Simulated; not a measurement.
# Ag2S6Ta2, r2SCAN +U: a self-consistent calculation at fixed positions

Program: an electronic-structure code (development build), plane waves with its own PAW datasets. The cell matches entry 1509527 of the Crystallography Open Database, at 1.043 times its volume per atom.

## Input

Lengths are in Å, energies in eV and positions fractional. Keys for the starting density, mixing and convergence are left out.

```yaml
crystal:
  lattice:
    - [3.422796, 0.0, 0.0]
    - [1.711398, -7.128907, 0.0]
    - [0.0, 0.0, -7.85717]
  atoms:
    - { symbol: Ag, position: [0.998, 0.004, 0.75] }
    - { symbol: Ag, position: [0.002, 0.996, 0.25] }
    - { symbol: S, position: [0.893, 0.214, 0.015] }
    - { symbol: S, position: [0.107, 0.786, 0.515] }
    - { symbol: S, position: [0.675, 0.65, 0.836] }
    - { symbol: S, position: [0.325, 0.35, 0.336] }
    - { symbol: Ta, position: [0.2621, 0.4758, 0.012] }
    - { symbol: Ta, position: [0.7379, 0.5242, 0.512] }
    - { symbol: S, position: [0.668, 0.664, 0.186] }
    - { symbol: S, position: [0.332, 0.336, 0.686] }
kpoints:
  mp_grid: { grid: [5, 3, 3], shift: [0.0, 0.0, 0.0] }
magnetization:
  spin_polarized: false
scf:
  occupations: { method: fermi_dirac }
  lower_state_search: "off"
hamiltonian:
  pseudopotentials: { kind: paw }
  xc: r2scan
  hubbard:
    projectors: all-electron-ortho-atomic
    sites: [{ species: Ag, l: d, u_eff: 3.69 }]
basis:
  ecutwfc: 500
```

## Result

- Free energy: -40538.8153 eV per cell, -4053.8815 eV per atom (its zero depends on the PAW datasets)
- Energy extrapolated to zero smearing: -40538.8081 eV per cell
- Valence electrons: 100
- k-points at the start of the run: 16
- Spin: not polarised

Electrons near each atom are the smooth valence density's integral over a sphere (radii in Å: Ag 1.40, S 1.32, Ta 1.40). The spheres may overlap, only waves up to 11 Å⁻¹ are summed, and the values aren't ionic charges.

| Atom | Electrons |
|---|---|
| Ag 1 | 18.00 |
| Ag 2 | 18.00 |
| S 3 | 5.49 |
| S 4 | 5.49 |
| S 5 | 5.43 |
| S 6 | 5.43 |
| Ta 7 | 11.08 |
| Ta 8 | 11.08 |
| S 9 | 5.39 |
| S 10 | 5.39 |

Eigenvalues of the Hubbard occupation matrices (for one spin):

- Ag 1 4d: 0.97 0.99 0.99 1.00 1.00
- Ag 2 4d: 0.97 0.99 0.99 1.00 1.00

Long-wave Fourier components of the smooth valence density, as its integral over the cell times exp(-iG·r), in electrons:

| h k l | d, Å | Re | Im |
|---|---|---|---|
| 0 1 0 | 7.129 | 3.74 | 0.00 |
| 0 1 1 | 5.280 | 0.62 | -5.06 |
| 0 1 -1 | 5.280 | -0.62 | -5.06 |
| 0 0 2 | 3.929 | -14.4 | -2.69 |
| 0 2 0 | 3.564 | 31.6 | 0.00 |
| 0 1 2 | 3.441 | -36.7 | 0.97 |
| 0 1 -2 | 3.441 | -36.7 | -0.97 |
| 1 0 0 | 3.328 | 25.0 | 0.00 |
| 1 1 0 | 3.328 | 25.0 | 0.00 |
| 0 2 1 | 3.246 | 1.42 | -3.28 |
| 0 2 -1 | 3.246 | -1.42 | -3.28 |
| 1 0 1 | 3.065 | -0.80 | -5.43 |
| 1 0 -1 | 3.065 | 0.80 | -5.43 |
| 1 1 1 | 3.065 | 0.80 | 5.43 |

This state isn't known to be the ground state.
